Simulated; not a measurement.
# Pb2F2Cl2Br, PBE: a self-consistent calculation at fixed positions

Program: an electronic-structure code (development build), plane waves with its own PAW datasets. The cell is a crystal's, with a point defect. It was generated, and needn't be a real material.

## Input

Lengths are in Å, energies in eV and positions fractional. Keys for the starting density, mixing and convergence are left out.

```yaml
crystal:
  lattice:
    - [4.377292, -0.001702, 0.01993]
    - [-0.001702, 4.337816, -0.014276]
    - [0.035075, -0.025124, 7.782851]
  atoms:
    - { symbol: Pb, position: [0.248726, 0.258801, 0.200636] }
    - { symbol: Pb, position: [0.745797, 0.759633, 0.797472] }
    - { symbol: F, position: [0.751298, 0.245108, 0.000596] }
    - { symbol: F, position: [0.253786, 0.747578, 0.007149] }
    - { symbol: Cl, position: [0.239396, 0.257006, 0.650396] }
    - { symbol: Cl, position: [0.760018, 0.752666, 0.353296] }
    - { symbol: Br, position: [0.835789, 0.275362, 0.466808] }
kpoints:
  mp_grid: { grid: [4, 4, 3], shift: [0.0, 0.0, 0.0] }
magnetization:
  spin_polarized: false
scf:
  occupations: { method: gaussian, width: 0.0902 }
  lower_state_search: "off"
hamiltonian:
  pseudopotentials: { kind: paw }
  xc: pbe
total_charge: -1
basis:
  ecutwfc: 420
```

## Result

- Free energy: -30362.5333 eV per cell, -4337.5048 eV per atom (its zero depends on the PAW datasets)
- Energy extrapolated to zero smearing: -30362.5305 eV per cell
- Valence electrons: 64
- k-points at the start of the run: 26
- Spin: not polarised

Electrons near each atom are the smooth valence density's integral over a sphere (radii in Å: Pb 1.40, F 0.96, Cl 1.28, Br 1.40). The spheres may overlap, only waves up to 11 Å⁻¹ are summed, and the values aren't ionic charges.

| Atom | Electrons |
|---|---|
| Pb 1 | 11.84 |
| Pb 2 | 11.78 |
| F 3 | 6.66 |
| F 4 | 6.65 |
| Cl 5 | 6.36 |
| Cl 6 | 6.44 |
| Br 7 | 6.58 |

Long-wave Fourier components of the smooth valence density, as its integral over the cell times exp(-iG·r), in electrons:

| h k l | d, Å | Re | Im |
|---|---|---|---|
| 0 0 1 | 7.782 | 7.48 | -1.47 |
| 1 0 0 | 4.377 | 2.67 | 4.07 |
| 0 1 0 | 4.338 | -0.70 | -4.63 |
| 0 0 2 | 3.891 | -1.97 | 0.93 |
| 1 0 1 | 3.830 | -12.0 | -4.34 |
| 1 0 -1 | 3.800 | 6.94 | -2.90 |
| 0 1 -1 | 3.800 | 11.2 | 2.81 |
| 0 1 1 | 3.779 | -9.63 | 4.57 |
| 1 -1 0 | 3.082 | 8.62 | 2.89 |
| 1 1 0 | 3.080 | -9.14 | -0.95 |
| 1 0 2 | 2.921 | -14.9 | 2.63 |
| 0 1 -2 | 2.906 | 12.7 | -2.84 |
| 1 0 -2 | 2.895 | 17.1 | 1.69 |
| 0 1 2 | 2.887 | -13.2 | -1.82 |

This state isn't known to be the ground state.
